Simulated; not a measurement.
# Ni2SnTm, PBE: a self-consistent calculation at fixed positions

Program: an electronic-structure code (development build), plane waves with its own PAW datasets. The cell is a known structure type with other elements put in, then strained and with its atoms displaced. It was generated, and needn't be a real material.

## Input

Lengths are in Å, energies in eV and positions fractional. Keys for the starting density, mixing and convergence are left out.

```yaml
crystal:
  lattice:
    - [-0.066285, 3.429701, 3.222053]
    - [3.261586, -0.016837, 3.172605]
    - [3.177189, 3.295856, 0.06756]
  atoms:
    - { symbol: Ni, position: [0.282927, 0.248328, 0.224304] }
    - { symbol: Ni, position: [0.745908, 0.774087, 0.732056] }
    - { symbol: Sn, position: [0.508008, 0.52675, 0.481275] }
    - { symbol: Tm, position: [0.993676, 0.960046, 0.991479] }
kpoints:
  mp_grid: { grid: [5, 5, 5], shift: [0.0, 0.5, 0.5] }
magnetization:
  spin_polarized: false
scf:
  occupations: { method: fermi_dirac }
  lower_state_search: "off"
hamiltonian:
  pseudopotentials: { kind: paw }
  xc: pbe
basis:
  ecutwfc: 420
```

## Result

- Free energy: -30616.0751 eV per cell, -7654.0188 eV per atom (its zero depends on the PAW datasets)
- Energy extrapolated to zero smearing: -30615.8415 eV per cell
- Valence electrons: 73
- k-points at the start of the run: 63
- Spin: not polarised

Electrons near each atom are the smooth valence density's integral over a sphere (radii in Å: Ni 1.38, Sn 1.40, Tm 1.40). The spheres may overlap, only waves up to 11 Å⁻¹ are summed, and the values aren't ionic charges.

| Atom | Electrons |
|---|---|
| Ni 1 | 17.53 |
| Ni 2 | 17.55 |
| Sn 3 | 12.34 |
| Tm 4 | 21.06 |

Long-wave Fourier components of the smooth valence density, as its integral over the cell times exp(-iG·r), in electrons:

| h k l | d, Å | Re | Im |
|---|---|---|---|
| 1 0 0 | 3.855 | 4.56 | 1.53 |
| 0 1 0 | 3.780 | 10.0 | 5.88 |
| 1 1 1 | 3.759 | 7.35 | 6.95 |
| 0 0 1 | 3.655 | 8.74 | -0.09 |
| 1 0 1 | 3.367 | -2.92 | 0.84 |
| 0 1 1 | 3.250 | -3.66 | 2.64 |
| 1 1 0 | 3.162 | -3.73 | 7.31 |
| 1 -1 0 | 2.394 | 43.2 | -2.55 |
| 2 1 1 | 2.348 | 41.9 | 1.35 |
| 1 1 2 | 2.287 | 41.2 | 7.78 |
| 1 2 1 | 2.274 | 39.6 | 3.49 |
| 0 1 -1 | 2.264 | 41.0 | -3.91 |
| 1 0 -1 | 2.259 | 41.1 | -6.34 |
| 2 0 1 | 2.058 | 10.8 | 1.29 |

This state isn't known to be the ground state.
